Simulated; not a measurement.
# PdRb, r2SCAN with spin-orbit coupling: a self-consistent calculation at fixed positions

Program: an electronic-structure code (development build), plane waves with its own PAW datasets. The cell is a known structure type with other elements put in, at an estimated volume. It was generated, and needn't be a real material.

## Input

Lengths are in Å, energies in eV and positions fractional. Keys for the starting density, mixing and convergence are left out.

```yaml
crystal:
  lattice:
    - [4.199643, 0.0, 0.0]
    - [0.0, 4.199643, 0.0]
    - [0.0, 0.0, 7.279381]
  atoms:
    - { symbol: Pd, position: [0.0, 0.0, 0.0] }
    - { symbol: Rb, position: [0.5, 0.5, 0.5] }
kpoints:
  mp_grid: { grid: [4, 4, 3], shift: [0.5, 0.5, 0.5] }
magnetization:
  noncollinear: true
  spin_orbit: true
scf:
  occupations: { method: fermi_dirac, width: 0.135 }
hamiltonian:
  pseudopotentials: { kind: paw_fr }
  xc: r2scan
basis:
  ecutwfc: 500
```

## Result

- Free energy: -10249.9085 eV per cell, -5124.9543 eV per atom (its zero depends on the PAW datasets)
- Energy extrapolated to zero smearing: -10249.8350 eV per cell
- Valence electrons: 27
- k-points at the start of the run: 6
- Spin: spinor wavefunctions, with every site's spin moment under 0.01 μB

Electrons near each atom are the smooth valence density's integral over a sphere (radii in Å: Pd 1.40, Rb 1.40). The spheres may overlap, only waves up to 11 Å⁻¹ are summed, and the values aren't ionic charges.

| Atom | Electrons |
|---|---|
| Pd 1 | 16.92 |
| Rb 2 | 7.42 |

Long-wave Fourier components of the smooth valence density, as its integral over the cell times exp(-iG·r), in electrons:

| h k l | d, Å | Re | Im |
|---|---|---|---|
| 0 0 1 | 7.279 | 9.37 | 0.00 |
| 0 1 0 | 4.200 | 8.64 | 0.00 |
| 1 0 0 | 4.200 | 8.64 | 0.00 |
| 0 0 2 | 3.640 | 18.3 | 0.00 |
| 0 1 1 | 3.638 | 18.4 | 0.00 |
| 0 1 -1 | 3.638 | 18.4 | 0.00 |
| 1 0 1 | 3.638 | 18.4 | 0.00 |
| 1 0 -1 | 3.638 | 18.4 | 0.00 |
| 1 1 0 | 2.970 | 15.8 | 0.00 |
| 1 -1 0 | 2.970 | 15.8 | 0.00 |
| 0 1 2 | 2.751 | 7.14 | 0.00 |
| 0 1 -2 | 2.751 | 7.14 | 0.00 |
| 1 0 2 | 2.751 | 7.14 | 0.00 |
| 1 0 -2 | 2.751 | 7.14 | 0.00 |

This state isn't known to be the ground state.
